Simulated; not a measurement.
# SiC3ON2H10, a composed functional: a self-consistent calculation at fixed positions

Program: an electronic-structure code (development build), plane waves with its own PAW datasets. The system is an isolated atom, molecule or cluster in a periodic box.

## Input

Lengths are in Å, energies in eV and positions fractional. Keys for the starting density, mixing and convergence are left out.

```yaml
crystal:
  lattice:
    - [12.418536, 0.0, 0.0]
    - [0.0, 12.329284, 0.0]
    - [0.0, 0.0, 12.991358]
  atoms:
    - { symbol: Si, position: [0.475928306, 0.592481465, 0.409733758] }
    - { symbol: C, position: [0.420208874, 0.46304388, 0.459883263] }
    - { symbol: O, position: [0.341504581, 0.487235415, 0.533828231] }
    - { symbol: "N", position: [0.39466366, 0.497061377, 0.630530242] }
    - { symbol: C, position: [0.490070995, 0.431818137, 0.620224031] }
    - { symbol: "N", position: [0.500794177, 0.394165117, 0.51409171] }
    - { symbol: C, position: [0.612345722, 0.408273673, 0.475949481] }
    - { symbol: H, position: [0.535013586, 0.646932189, 0.490134854] }
    - { symbol: H, position: [0.386384116, 0.656023278, 0.373805749] }
    - { symbol: H, position: [0.546368736, 0.57371558, 0.326446756] }
    - { symbol: H, position: [0.38663117, 0.419280671, 0.400218514] }
    - { symbol: H, position: [0.413457724, 0.572916796, 0.637780689] }
    - { symbol: H, position: [0.557257149, 0.485366108, 0.638861943] }
    - { symbol: H, position: [0.49091956, 0.364734795, 0.673553244] }
    - { symbol: H, position: [0.609112604, 0.407937301, 0.392270389] }
    - { symbol: H, position: [0.646588899, 0.479597928, 0.502420605] }
    - { symbol: H, position: [0.658495419, 0.343976722, 0.502118094] }
kpoints:
  mp_grid: { grid: [1, 1, 1], shift: [0.0, 0.0, 0.0] }
magnetization:
  spin_polarized: false
scf:
  occupations: { method: fixed }
  lower_state_search: "off"
hamiltonian:
  pseudopotentials: { kind: paw }
  xc: { exchange: r2scan, correlation: pbe }
basis:
  ecutwfc: 500
```

## Result

- Free energy: -2890.3705 eV per cell, -170.0218 eV per atom (its zero depends on the PAW datasets)
- Valence electrons: 42
- k-points at the start of the run: 1
- Spin: not polarised

Electrons near each atom are the smooth valence density's integral over a sphere (radii in Å: Si 1.40, C 1.06, O 0.95, N 1.02, H 0.66). The spheres may overlap, only waves up to 11 Å⁻¹ are summed, and the values aren't ionic charges.

| Atom | Electrons |
|---|---|
| Si 1 | 4.40 |
| C 2 | 4.90 |
| O 3 | 5.99 |
| N 4 | 5.60 |
| C 5 | 4.92 |
| N 6 | 5.50 |
| C 7 | 4.82 |
| H 8 | 0.76 |
| H 9 | 0.76 |
| H 10 | 0.78 |
| H 11 | 0.97 |
| H 12 | 1.08 |
| H 13 | 0.91 |
| H 14 | 0.92 |
| H 15 | 0.89 |
| H 16 | 0.97 |
| H 17 | 0.96 |

Long-wave Fourier components of the smooth valence density, as its integral over the cell times exp(-iG·r), in electrons:

| h k l | d, Å | Re | Im |
|---|---|---|---|
| 0 0 1 | 12.991 | -34.9 | 3.96 |
| 1 0 0 | 12.418 | -33.6 | -7.03 |
| 0 1 0 | 12.329 | -35.8 | -6.49 |
| 1 0 1 | 8.977 | 30.7 | 2.35 |
| 1 0 -1 | 8.977 | 24.6 | 8.66 |
| 0 1 1 | 8.943 | 32.6 | 1.91 |
| 0 1 -1 | 8.943 | 26.9 | 10.5 |
| 1 1 0 | 8.749 | 30.3 | 12.4 |
| 1 -1 0 | 8.749 | 26.6 | 1.95 |
| 1 1 1 | 7.257 | -30.7 | -8.01 |
| 1 1 -1 | 7.257 | -19.1 | -13.5 |
| 1 -1 1 | 7.257 | -22.0 | 3.07 |
| 1 -1 -1 | 7.257 | -21.4 | -4.79 |
| 0 0 2 | 6.496 | 19.2 | -4.72 |

This state isn't known to be the ground state.
